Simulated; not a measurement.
# O2Sb4Ba4Mn4, r2SCAN: a self-consistent calculation at fixed positions

Program: an electronic-structure code (development build), plane waves with its own PAW datasets. The cell is disordered. It was generated, and needn't be a real material.

## Input

Lengths are in Å, energies in eV and positions fractional. Keys for the starting density, mixing and convergence are left out.

```yaml
crystal:
  lattice:
    - [7.229937, 1.02977, 0.280254]
    - [-0.779548, 8.048018, 0.04689]
    - [-1.727308, 0.299906, 6.544524]
  atoms:
    - { symbol: O, position: [0.194794, 0.362822, 0.617447] }
    - { symbol: O, position: [0.95184, 0.539042, 0.319028] }
    - { symbol: Sb, position: [0.010756, 0.609094, 0.767208] }
    - { symbol: Sb, position: [0.589311, 0.55602, 0.544247] }
    - { symbol: Sb, position: [0.40832, 0.631396, 0.857172] }
    - { symbol: Sb, position: [0.596586, 0.940393, 0.861333] }
    - { symbol: Ba, position: [0.152988, 0.982869, 0.725716] }
    - { symbol: Ba, position: [0.244039, 0.379626, 0.171501] }
    - { symbol: Ba, position: [0.516373, 0.974749, 0.366919] }
    - { symbol: Ba, position: [0.96143, 0.011914, 0.1815] }
    - { symbol: Mn, position: [0.736703, 0.327008, 0.319089] }
    - { symbol: Mn, position: [0.875421, 0.294579, 0.756529] }
    - { symbol: Mn, position: [0.554622, 0.295051, 0.910747] }
    - { symbol: Mn, position: [0.218176, 0.693879, 0.433768] }
kpoints:
  mp_grid: { grid: [3, 3, 3], shift: [0.5, 0.5, 0.0] }
magnetization:
  spin_polarized: false
scf:
  occupations: { method: gaussian, width: 0.1989 }
  lower_state_search: "off"
hamiltonian:
  pseudopotentials: { kind: paw }
  xc: r2scan
basis:
  ecutwfc: 500
```

## Result

- Free energy: -66592.0565 eV per cell, -4756.5755 eV per atom (its zero depends on the PAW datasets)
- Energy extrapolated to zero smearing: -66591.8409 eV per cell
- Valence electrons: 172
- k-points at the start of the run: 14
- Spin: not polarised

Electrons near each atom are the smooth valence density's integral over a sphere (radii in Å: O 0.95, Sb 1.40, Ba 1.40, Mn 1.40). The spheres may overlap, only waves up to 11 Å⁻¹ are summed, and the values aren't ionic charges.

| Atom | Electrons |
|---|---|
| O 1 | 5.37 |
| O 2 | 5.40 |
| Sb 3 | 13.03 |
| Sb 4 | 13.08 |
| Sb 5 | 13.17 |
| Sb 6 | 13.21 |
| Ba 7 | 7.46 |
| Ba 8 | 7.41 |
| Ba 9 | 7.40 |
| Ba 10 | 7.44 |
| Mn 11 | 13.97 |
| Mn 12 | 14.02 |
| Mn 13 | 14.00 |
| Mn 14 | 14.10 |

Long-wave Fourier components of the smooth valence density, as its integral over the cell times exp(-iG·r), in electrons:

| h k l | d, Å | Re | Im |
|---|---|---|---|
| 0 1 0 | 8.048 | -30.1 | -5.02 |
| 1 0 0 | 7.133 | -9.79 | 6.02 |
| 0 0 1 | 6.601 | -6.77 | 27.1 |
| 1 1 0 | 5.511 | 24.9 | 1.55 |
| 1 0 -1 | 5.460 | -11.1 | 10.4 |
| 0 1 1 | 5.333 | 9.70 | -19.0 |
| 1 -1 0 | 5.181 | -33.8 | 5.82 |
| 0 1 -1 | 4.902 | 21.0 | -6.93 |
| 1 -1 -1 | 4.568 | 15.1 | 7.95 |
| 1 1 -1 | 4.470 | -12.3 | 19.0 |
| 1 0 1 | 4.400 | -10.1 | 1.25 |
| 1 1 1 | 4.026 | -1.30 | 11.3 |
| 0 2 0 | 4.024 | 0.30 | 3.86 |
| 1 -1 1 | 3.715 | -2.02 | 3.60 |

This state isn't known to be the ground state.
